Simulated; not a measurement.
# Hf2W4, a composed functional: a self-consistent calculation at fixed positions

Program: an electronic-structure code (development build), plane waves with its own PAW datasets. The cell is strained, with displaced atoms. It was generated, and needn't be a real material.

## Input

Lengths are in Å, energies in eV and positions fractional. Keys for the starting density, mixing and convergence are left out.

```yaml
crystal:
  lattice:
    - [0.017167, 3.912162, 3.783646]
    - [3.879042, 0.02936, 3.771454]
    - [3.846866, 3.867794, 0.061536]
  atoms:
    - { symbol: Hf, position: [0.978775, 0.997008, 0.02865] }
    - { symbol: Hf, position: [0.251941, 0.251735, 0.261306] }
    - { symbol: W, position: [0.627074, 0.621713, 0.629528], spin: 1.0 }
    - { symbol: W, position: [0.10859, 0.623232, 0.653334], spin: -1.0 }
    - { symbol: W, position: [0.63864, 0.615306, 0.108673], spin: 1.0 }
    - { symbol: W, position: [0.619509, 0.11208, 0.636586], spin: -1.0 }
kpoints:
  mp_grid: { grid: [2, 2, 3], shift: [0, 0, 0] }
magnetization:
  spin_polarized: true
scf:
  occupations: { method: methfessel_paxton, width: 0.0273 }
hamiltonian:
  pseudopotentials: { kind: paw }
  xc:
    exchange: pbe
    correlation: pbe
    exx: { coeff: 0.25, omega: 0.162 }
basis:
  ecutwfc: 420
```

## Result

The hybrid ran on the mesh above. Its free energy and density were then corrected to a 4×4×4 mesh, by adding the change that a PBE run showed between the two meshes.

- Free energy: -72986.5444 eV per cell, -12164.4241 eV per atom (its zero depends on the PAW datasets)
- Valence electrons: 108
- k-points at the start of the run: 8
- Spin: collinear
- Total spin moment of the cell: about 0.0 μB

Electrons near each atom are the smooth valence density's integral over a sphere (radii in Å: Hf 1.40, W 1.40). The spheres may overlap, only waves up to 11 Å⁻¹ are summed, and the values aren't ionic charges. The spin moments are the program's own, from other spheres that don't overlap.

| Atom | Electrons | Spin moment, μB |
|---|---|---|
| Hf 1 | 23.85 | 0.01 |
| Hf 2 | 23.82 | 0.01 |
| W 3 | 12.60 | 0.04 |
| W 4 | 12.64 | 0.00 |
| W 5 | 12.71 | 0.04 |
| W 6 | 12.61 | 0.02 |

Long-wave Fourier components of the smooth valence density, as its integral over the cell times exp(-iG·r), in electrons:

| h k l | d, Å | Re | Im |
|---|---|---|---|
| 1 1 1 | 4.458 | 9.31 | 5.50 |
| 1 0 0 | 4.431 | 7.46 | -2.63 |
| 0 1 0 | 4.412 | 6.37 | -6.38 |
| 0 0 1 | 4.362 | 7.72 | -7.77 |
| 1 0 1 | 3.875 | -0.14 | 0.76 |
| 0 1 1 | 3.854 | -3.46 | -1.55 |
| 1 1 0 | 3.746 | -2.50 | 3.32 |
| 1 -1 0 | 2.738 | 32.4 | 0.36 |
| 1 1 2 | 2.727 | 31.7 | -8.62 |
| 2 1 1 | 2.720 | 32.1 | 0.37 |
| 1 2 1 | 2.704 | 32.0 | -2.07 |
| 1 0 -1 | 2.669 | 31.4 | 6.07 |
| 0 1 -1 | 2.667 | 31.5 | 4.93 |
| 2 1 2 | 2.341 | 18.5 | -22.7 |

This state isn't known to be the ground state.
